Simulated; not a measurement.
# Ir2Nb2O4, a composed functional: a self-consistent calculation at fixed positions

Program: an electronic-structure code (development build), plane waves with its own PAW datasets. The cell is a known structure type with other elements put in, at an estimated volume. It was generated, and needn't be a real material.

## Input

Lengths are in Å, energies in eV and positions fractional. Keys for the starting density, mixing and convergence are left out.

```yaml
crystal:
  lattice:
    - [1.4744232, 2.553775, 0.0]
    - [-1.4744232, 2.553775, 0.0]
    - [0.0, 0.0, 10.55870575]
  atoms:
    - { symbol: Ir, position: [0.0, 0.0, 0.0] }
    - { symbol: Ir, position: [0.0, 0.0, 0.5] }
    - { symbol: Nb, position: [0.3333, 0.3334, 0.75] }
    - { symbol: Nb, position: [0.6666, 0.6667, 0.25] }
    - { symbol: O, position: [0.3333, 0.3334, 0.1285] }
    - { symbol: O, position: [0.6666, 0.6667, 0.6285] }
    - { symbol: O, position: [0.3333, 0.3334, 0.3715] }
    - { symbol: O, position: [0.6667, 0.6667, 0.8715] }
kpoints:
  mp_grid: { grid: [7, 7, 2], shift: [0.0, 0.0, 0.5] }
magnetization:
  spin_polarized: false
scf:
  occupations: { method: fermi_dirac, width: 0.019 }
  lower_state_search: "off"
hamiltonian:
  pseudopotentials: { kind: paw }
  xc: { exchange: r2scan, correlation: pbe }
basis:
  ecutwfc: 500
```

## Result

- Free energy: -35285.4532 eV per cell, -4410.6816 eV per atom (its zero depends on the PAW datasets)
- Energy extrapolated to zero smearing: -35285.4465 eV per cell
- Valence electrons: 84
- k-points at the start of the run: 49
- Spin: not polarised

Electrons near each atom are the smooth valence density's integral over a sphere (radii in Å: Ir 1.40, Nb 1.40, O 0.95). The spheres may overlap, only waves up to 11 Å⁻¹ are summed, and the values aren't ionic charges.

| Atom | Electrons |
|---|---|
| Ir 1 | 16.26 |
| Ir 2 | 16.26 |
| Nb 3 | 11.88 |
| Nb 4 | 11.88 |
| O 5 | 5.88 |
| O 6 | 5.88 |
| O 7 | 5.88 |
| O 8 | 5.88 |

Long-wave Fourier components of the smooth valence density, as its integral over the cell times exp(-iG·r), in electrons:

| h k l | d, Å | Re | Im |
|---|---|---|---|
| 0 0 2 | 5.279 | 6.80 | 0.00 |
| 0 0 4 | 2.640 | 13.6 | 0.00 |
| 0 1 0 | 2.554 | 3.60 | 0.00 |
| 1 0 0 | 2.554 | 3.60 | 0.00 |
| 1 1 0 | 2.554 | 3.60 | 0.00 |
| 0 1 1 | 2.482 | -0.36 | 0.00 |
| 0 1 -1 | 2.482 | 0.36 | 0.00 |
| 1 0 1 | 2.482 | -0.36 | 0.00 |
| 1 0 -1 | 2.482 | 0.37 | 0.00 |
| 1 1 1 | 2.482 | 0.36 | 0.00 |
| 1 1 -1 | 2.482 | -0.36 | 0.00 |
| 0 1 2 | 2.299 | 19.6 | 0.00 |
| 0 1 -2 | 2.299 | 19.6 | 0.00 |
| 1 0 2 | 2.299 | 19.6 | 0.00 |

This state isn't known to be the ground state.
